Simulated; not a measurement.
# Fe2Re4Se8, PBE: a self-consistent calculation at fixed positions

Program: an electronic-structure code (development build), plane waves with its own PAW datasets. The cell is a known structure type with other elements put in, then strained and with its atoms displaced. It was generated, and needn't be a real material.

## Input

Lengths are in Å, energies in eV and positions fractional. Keys for the starting density, mixing and convergence are left out.

```yaml
crystal:
  lattice:
    - [0.164951, 5.415304, 5.51517]
    - [5.691013, -0.06864, 5.748761]
    - [5.299969, 5.257852, 0.322403]
  atoms:
    - { symbol: Fe, position: [0.014525, 0.005354, 0.996157], spin: 4.0 }
    - { symbol: Fe, position: [0.233749, 0.25294, 0.273281], spin: 4.0 }
    - { symbol: Re, position: [0.625632, 0.635244, 0.627482], spin: -2.0 }
    - { symbol: Re, position: [0.133233, 0.629189, 0.620758], spin: -2.0 }
    - { symbol: Re, position: [0.603351, 0.639587, 0.135324], spin: 2.0 }
    - { symbol: Re, position: [0.619874, 0.120264, 0.626183], spin: -2.0 }
    - { symbol: Se, position: [0.393538, 0.391014, 0.372914] }
    - { symbol: Se, position: [0.414433, 0.84067, 0.873807] }
    - { symbol: Se, position: [0.40305, 0.381053, 0.848375] }
    - { symbol: Se, position: [0.878049, 0.376468, 0.876197] }
    - { symbol: Se, position: [0.845205, 0.370209, 0.384505] }
    - { symbol: Se, position: [0.876072, 0.870381, 0.835365] }
    - { symbol: Se, position: [0.388483, 0.845575, 0.398964] }
    - { symbol: Se, position: [0.886281, 0.847442, 0.393593] }
kpoints:
  mp_grid: { grid: [3, 3, 3], shift: [0.5, 0.5, 0.0] }
magnetization:
  spin_polarized: true
scf:
  occupations: { method: fermi_dirac, width: 0.0118 }
hamiltonian:
  pseudopotentials: { kind: paw }
  xc: pbe
basis:
  ecutwfc: 420
```

## Result

- Free energy: -96181.6803 eV per cell, -6870.1200 eV per atom (its zero depends on the PAW datasets)
- Energy extrapolated to zero smearing: -96181.6775 eV per cell
- Valence electrons: 220
- k-points at the start of the run: 14
- Spin: collinear

Electrons near each atom are the smooth valence density's integral over a sphere (radii in Å: Fe 1.40, Re 1.40, Se 1.40). The spheres may overlap, only waves up to 11 Å⁻¹ are summed, and the values aren't ionic charges. The spin moments are the program's own, from other spheres that don't overlap.

| Atom | Electrons | Spin moment, μB |
|---|---|---|
| Fe 1 | 15.32 | 2.77 |
| Fe 2 | 15.22 | 2.91 |
| Re 3 | 13.52 | -1.04 |
| Re 4 | 13.49 | -1.10 |
| Re 5 | 13.53 | -0.97 |
| Re 6 | 13.44 | -1.24 |
| Se 7 | 15.16 | -0.01 |
| Se 8 | 15.30 | 0.00 |
| Se 9 | 15.08 | 0.01 |
| Se 10 | 15.03 | -0.01 |
| Se 11 | 15.10 | 0.00 |
| Se 12 | 15.15 | 0.00 |
| Se 13 | 15.19 | 0.02 |
| Se 14 | 15.17 | 0.01 |

Long-wave Fourier components of the smooth valence density, as its integral over the cell times exp(-iG·r), in electrons:

| h k l | d, Å | Re | Im |
|---|---|---|---|
| 0 1 0 | 6.516 | -9.91 | 11.9 |
| 1 1 1 | 6.404 | -8.14 | -12.3 |
| 1 0 0 | 6.157 | -10.8 | 7.92 |
| 0 0 1 | 5.919 | -13.7 | 10.4 |
| 1 1 0 | 5.449 | 7.68 | -3.27 |
| 0 1 1 | 5.388 | -1.58 | 1.25 |
| 1 0 1 | 5.367 | -3.06 | -0.50 |
| 1 2 1 | 4.044 | 26.5 | 0.49 |
| 1 -1 0 | 3.887 | 26.6 | 5.74 |
| 2 1 1 | 3.861 | 27.0 | -4.30 |
| 0 1 -1 | 3.786 | 25.9 | -5.75 |
| 1 1 2 | 3.723 | 26.6 | -7.14 |
| 1 0 -1 | 3.649 | 25.6 | 0.58 |
| 0 2 1 | 3.381 | 22.9 | 20.3 |

This state isn't known to be the ground state.
